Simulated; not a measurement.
# Al4I8Mg2, a composed functional: a self-consistent calculation at fixed positions

Program: an electronic-structure code (development build), plane waves with its own PAW datasets. The cell is a known structure type with other elements put in, at an estimated volume. It was generated, and needn't be a real material.

## Input

Lengths are in Å, energies in eV and positions fractional. Keys for the starting density, mixing and convergence are left out.

```yaml
crystal:
  lattice:
    - [0.0, 5.824307, 5.824307]
    - [5.824307, 0.0, 5.824307]
    - [5.824307, 5.824307, 0.0]
  atoms:
    - { symbol: Al, position: [0.625, 0.625, 0.625] }
    - { symbol: Al, position: [0.125, 0.625, 0.625] }
    - { symbol: Al, position: [0.625, 0.625, 0.125] }
    - { symbol: Al, position: [0.625, 0.125, 0.625] }
    - { symbol: I, position: [0.361, 0.361, 0.361] }
    - { symbol: I, position: [0.333, 0.889, 0.889] }
    - { symbol: I, position: [0.361, 0.361, 0.917] }
    - { symbol: I, position: [0.889, 0.333, 0.889] }
    - { symbol: I, position: [0.917, 0.361, 0.361] }
    - { symbol: I, position: [0.889, 0.889, 0.889] }
    - { symbol: I, position: [0.361, 0.917, 0.361] }
    - { symbol: I, position: [0.889, 0.889, 0.333] }
    - { symbol: Mg, position: [0.0, 0.0, 0.0] }
    - { symbol: Mg, position: [0.25, 0.25, 0.25] }
kpoints:
  mp_grid: { grid: [3, 3, 3], shift: [0.0, 0.0, 0.0] }
magnetization:
  spin_polarized: false
scf:
  occupations: { method: fermi_dirac }
  lower_state_search: "off"
hamiltonian:
  pseudopotentials: { kind: paw }
  xc:
    exchange: { pbe: { weight: 1.0, kappa: 0.497, mu: 0.1233 } }
    correlation: { pbe: { weight: 1.0, beta: 0.0773 } }
basis:
  ecutwfc: 420
```

## Result

- Free energy: -65205.4545 eV per cell, -4657.5325 eV per atom (its zero depends on the PAW datasets)
- Energy extrapolated to zero smearing: -65205.4458 eV per cell
- Valence electrons: 168
- k-points at the start of the run: 4
- Spin: not polarised

Electrons near each atom are the smooth valence density's integral over a sphere (radii in Å: Al 1.40, I 1.40, Mg 1.40). The spheres may overlap, only waves up to 11 Å⁻¹ are summed, and the values aren't ionic charges.

| Atom | Electrons |
|---|---|
| Al 1 | 1.73 |
| Al 2 | 1.73 |
| Al 3 | 1.73 |
| Al 4 | 1.73 |
| I 5 | 15.26 |
| I 6 | 15.26 |
| I 7 | 15.26 |
| I 8 | 15.26 |
| I 9 | 15.26 |
| I 10 | 15.26 |
| I 11 | 15.26 |
| I 12 | 15.26 |
| Mg 13 | 10.58 |
| Mg 14 | 10.58 |

Long-wave Fourier components of the smooth valence density, as its integral over the cell times exp(-iG·r), in electrons:

| h k l | d, Å | Re | Im |
|---|---|---|---|
| 0 0 1 | 6.725 | 17.3 | -17.3 |
| 0 1 0 | 6.725 | 17.3 | -17.3 |
| 1 0 0 | 6.725 | 17.3 | -17.3 |
| 1 1 1 | 6.725 | 17.3 | 17.3 |
| 0 1 -1 | 4.118 | 19.1 | 0.00 |
| 1 0 -1 | 4.118 | 19.1 | 0.00 |
| 1 1 2 | 4.118 | 19.1 | 0.00 |
| 1 2 1 | 4.118 | 19.1 | 0.00 |
| 1 -1 0 | 4.118 | 19.1 | 0.00 |
| 2 1 1 | 4.118 | 19.1 | 0.00 |
| 0 1 2 | 3.512 | 11.7 | 11.7 |
| 0 2 1 | 3.512 | 11.7 | 11.7 |
| 1 0 2 | 3.512 | 11.7 | 11.7 |
| 1 1 -1 | 3.512 | 11.7 | -11.7 |

This state isn't known to be the ground state.
